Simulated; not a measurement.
# Hf2Te10, PBE: a self-consistent calculation at fixed positions

Program: an electronic-structure code (development build), plane waves with its own PAW datasets. The cell is a crystal's, with a point defect. It was generated, and needn't be a real material.

## Input

Lengths are in Å, energies in eV and positions fractional. Keys for the starting density, mixing and convergence are left out.

```yaml
crystal:
  lattice:
    - [3.998013, 0.016872, 0.018597]
    - [1.968245, -7.180715, 0.012586]
    - [-0.064248, 0.006228, -13.659604]
  atoms:
    - { symbol: Hf, position: [0.619153, 0.725912, 0.770767] }
    - { symbol: Te, position: [0.383021, 0.30532, 0.23703] }
    - { symbol: Te, position: [0.132776, 0.604812, 0.584608] }
    - { symbol: Te, position: [0.771677, 0.388327, 0.048895] }
    - { symbol: Te, position: [0.82366, 0.382985, 0.465911] }
    - { symbol: Te, position: [0.209846, 0.56371, 0.950394] }
    - { symbol: Te, position: [0.208033, 0.362871, 0.746249] }
    - { symbol: Hf, position: [0.643664, 0.635867, 0.245473] }
    - { symbol: Te, position: [0.90306, 0.156659, 0.870716] }
    - { symbol: Te, position: [0.07603, 0.850983, 0.357545] }
    - { symbol: Te, position: [0.018531, 0.857803, 0.121812] }
    - { symbol: Te, position: [0.016284, 0.116625, 0.65403] }
kpoints:
  mp_grid: { grid: [5, 3, 2], shift: [0.0, 0.0, 0.5] }
magnetization:
  spin_polarized: false
scf:
  occupations: { method: fermi_dirac }
  lower_state_search: "off"
hamiltonian:
  pseudopotentials: { kind: paw }
  xc: pbe
basis:
  ecutwfc: 420
```

## Result

- Free energy: -101239.5624 eV per cell, -8436.6302 eV per atom (its zero depends on the PAW datasets)
- Energy extrapolated to zero smearing: -101239.4550 eV per cell
- Valence electrons: 212
- k-points at the start of the run: 15
- Spin: not polarised

Electrons near each atom are the smooth valence density's integral over a sphere (radii in Å: Hf 1.40, Te 1.40). The spheres may overlap, only waves up to 11 Å⁻¹ are summed, and the values aren't ionic charges.

| Atom | Electrons |
|---|---|
| Hf 1 | 23.56 |
| Te 2 | 14.01 |
| Te 3 | 14.06 |
| Te 4 | 14.14 |
| Te 5 | 13.99 |
| Te 6 | 14.17 |
| Te 7 | 14.27 |
| Hf 8 | 23.74 |
| Te 9 | 14.09 |
| Te 10 | 14.06 |
| Te 11 | 14.01 |
| Te 12 | 14.15 |

Long-wave Fourier components of the smooth valence density, as its integral over the cell times exp(-iG·r), in electrons:

| h k l | d, Å | Re | Im |
|---|---|---|---|
| 0 0 1 | 13.659 | 9.24 | 5.56 |
| 0 1 0 | 7.189 | -43.4 | 13.9 |
| 0 0 2 | 6.830 | -40.0 | -3.98 |
| 0 1 -1 | 6.364 | -17.1 | -5.80 |
| 0 1 1 | 6.359 | 10.8 | 4.19 |
| 0 1 -2 | 4.954 | -4.28 | -22.9 |
| 0 1 2 | 4.949 | -7.58 | -18.3 |
| 0 0 3 | 4.553 | -1.40 | 2.54 |
| 1 0 0 | 3.860 | 26.3 | 11.3 |
| 0 1 -3 | 3.848 | -0.11 | 14.2 |
| 0 1 3 | 3.845 | 5.30 | -14.3 |
| 1 1 0 | 3.843 | 16.8 | -18.1 |
| 1 0 -1 | 3.723 | -17.9 | -5.90 |
| 1 1 -1 | 3.708 | -1.34 | 19.8 |

This state isn't known to be the ground state.
